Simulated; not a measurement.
# NiRu5, PBE: a self-consistent calculation at fixed positions

Program: an electronic-structure code (development build), plane waves with its own PAW datasets. The cell is a known structure type with other elements put in, at an estimated volume. It was generated, and needn't be a real material.

## Input

Lengths are in Å, energies in eV and positions fractional. Keys for the starting density, mixing and convergence are left out.

```yaml
crystal:
  lattice:
    - [2.415529, 4.183818, 0.0]
    - [-2.415529, 4.183818, 0.0]
    - [0.0, 0.0, 4.073092]
  atoms:
    - { symbol: Ni, position: [0.0, 0.0, 0.0] }
    - { symbol: Ru, position: [0.3333, 0.3334, 0.0] }
    - { symbol: Ru, position: [0.6666, 0.6667, 0.0] }
    - { symbol: Ru, position: [0.5, 0.5, 0.5] }
    - { symbol: Ru, position: [0.5, 0.0, 0.5] }
    - { symbol: Ru, position: [0.0, 0.5, 0.5] }
kpoints:
  mp_grid: { grid: [4, 4, 5], shift: [0.0, 0.0, 0.0] }
magnetization:
  spin_polarized: false
scf:
  occupations: { method: fermi_dirac }
  lower_state_search: "off"
hamiltonian:
  pseudopotentials: { kind: paw }
  xc: pbe
basis:
  ecutwfc: 420
```

## Result

- Free energy: -35226.7926 eV per cell, -5871.1321 eV per atom (its zero depends on the PAW datasets)
- Energy extrapolated to zero smearing: -35226.6088 eV per cell
- Valence electrons: 98
- k-points at the start of the run: 21
- Spin: not polarised

Electrons near each atom are the smooth valence density's integral over a sphere (radii in Å: Ni 1.38, Ru 1.40). The spheres may overlap, only waves up to 11 Å⁻¹ are summed, and the values aren't ionic charges.

| Atom | Electrons |
|---|---|
| Ni 1 | 17.33 |
| Ru 2 | 15.72 |
| Ru 3 | 15.72 |
| Ru 4 | 15.98 |
| Ru 5 | 15.98 |
| Ru 6 | 15.98 |

Long-wave Fourier components of the smooth valence density, as its integral over the cell times exp(-iG·r), in electrons:

| h k l | d, Å | Re | Im |
|---|---|---|---|
| 0 1 0 | 4.184 | -8.86 | 0.00 |
| 1 0 0 | 4.184 | -8.86 | 0.00 |
| 1 1 0 | 4.184 | -8.85 | 0.00 |
| 0 0 1 | 4.073 | 3.30 | 0.00 |
| 0 1 1 | 2.918 | 13.4 | 0.00 |
| 0 1 -1 | 2.918 | 13.4 | 0.00 |
| 1 0 1 | 2.918 | 13.4 | 0.00 |
| 1 0 -1 | 2.918 | 13.4 | 0.00 |
| 1 1 1 | 2.918 | 13.4 | 0.00 |
| 1 1 -1 | 2.918 | 13.4 | 0.00 |
| 1 -1 0 | 2.416 | 19.7 | 0.01 |
| 1 2 0 | 2.416 | 19.7 | 0.00 |
| 2 1 0 | 2.416 | 19.7 | 0.00 |
| 0 2 0 | 2.092 | 23.3 | 0.00 |

This state isn't known to be the ground state.
